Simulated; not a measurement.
# MnS, a composed functional: a self-consistent calculation at fixed positions

Program: an electronic-structure code (development build), plane waves with its own PAW datasets. The cell is a known structure type with other elements put in, then strained and with its atoms displaced. It was generated, and needn't be a real material.

## Input

Lengths are in Å, energies in eV and positions fractional. Keys for the starting density, mixing and convergence are left out.

```yaml
crystal:
  lattice:
    - [0.017652, 2.598124, 2.629154]
    - [2.576557, 0.017325, 2.629481]
    - [2.588057, 2.609951, 0.005825]
  atoms:
    - { symbol: Mn, position: [0.883669, 0.016516, 0.113898], spin: 4.5 }
    - { symbol: S, position: [0.49601, 0.484536, 0.551286] }
kpoints:
  mp_grid: { grid: [6, 6, 6], shift: [0, 0, 0] }
magnetization:
  spin_polarized: true
scf:
  occupations: { method: fermi_dirac }
hamiltonian:
  pseudopotentials: { kind: paw }
  xc:
    exchange: pbe
    correlation: pbe
    exx: { coeff: 0.357, omega: 0.26 }
basis:
  ecutwfc: 420
```

## Result

- Free energy: -4803.1381 eV per cell, -2401.5691 eV per atom (its zero depends on the PAW datasets)
- Energy extrapolated to zero smearing: -4803.1381 eV per cell
- Valence electrons: 21
- k-points at the start of the run: 112
- Spin: collinear
- Total spin moment of the cell: about 5.0 μB

Electrons near each atom are the smooth valence density's integral over a sphere (radii in Å: Mn 1.40, S 1.32). The spheres may overlap, only waves up to 11 Å⁻¹ are summed, and the values aren't ionic charges. The spin moments are the program's own, from other spheres that don't overlap.

| Atom | Electrons | Spin moment, μB |
|---|---|---|
| Mn 1 | 13.98 | 4.37 |
| S 2 | 5.56 | 0.12 |

Long-wave Fourier components of the smooth valence density, as its integral over the cell times exp(-iG·r), in electrons:

| h k l | d, Å | Re | Im |
|---|---|---|---|
| 1 1 1 | 3.016 | 7.62 | -0.36 |
| 0 0 1 | 3.007 | 5.20 | -5.94 |
| 0 1 0 | 2.989 | 7.55 | -1.35 |
| 1 0 0 | 2.988 | 4.97 | 6.86 |
| 1 1 0 | 2.626 | 9.70 | 5.82 |
| 1 0 1 | 2.595 | 11.3 | -0.43 |
| 0 1 1 | 2.573 | 8.26 | -7.27 |
| 2 1 1 | 1.848 | 6.09 | 4.12 |
| 0 1 -1 | 1.844 | 6.16 | 4.21 |
| 1 2 1 | 1.840 | 7.30 | -1.38 |
| 1 1 2 | 1.838 | 5.23 | -5.24 |
| 1 0 -1 | 1.836 | 1.29 | 7.05 |
| 1 -1 0 | 1.817 | 5.04 | 5.06 |
| 2 2 1 | 1.583 | 4.94 | 2.95 |

This state isn't known to be the ground state.
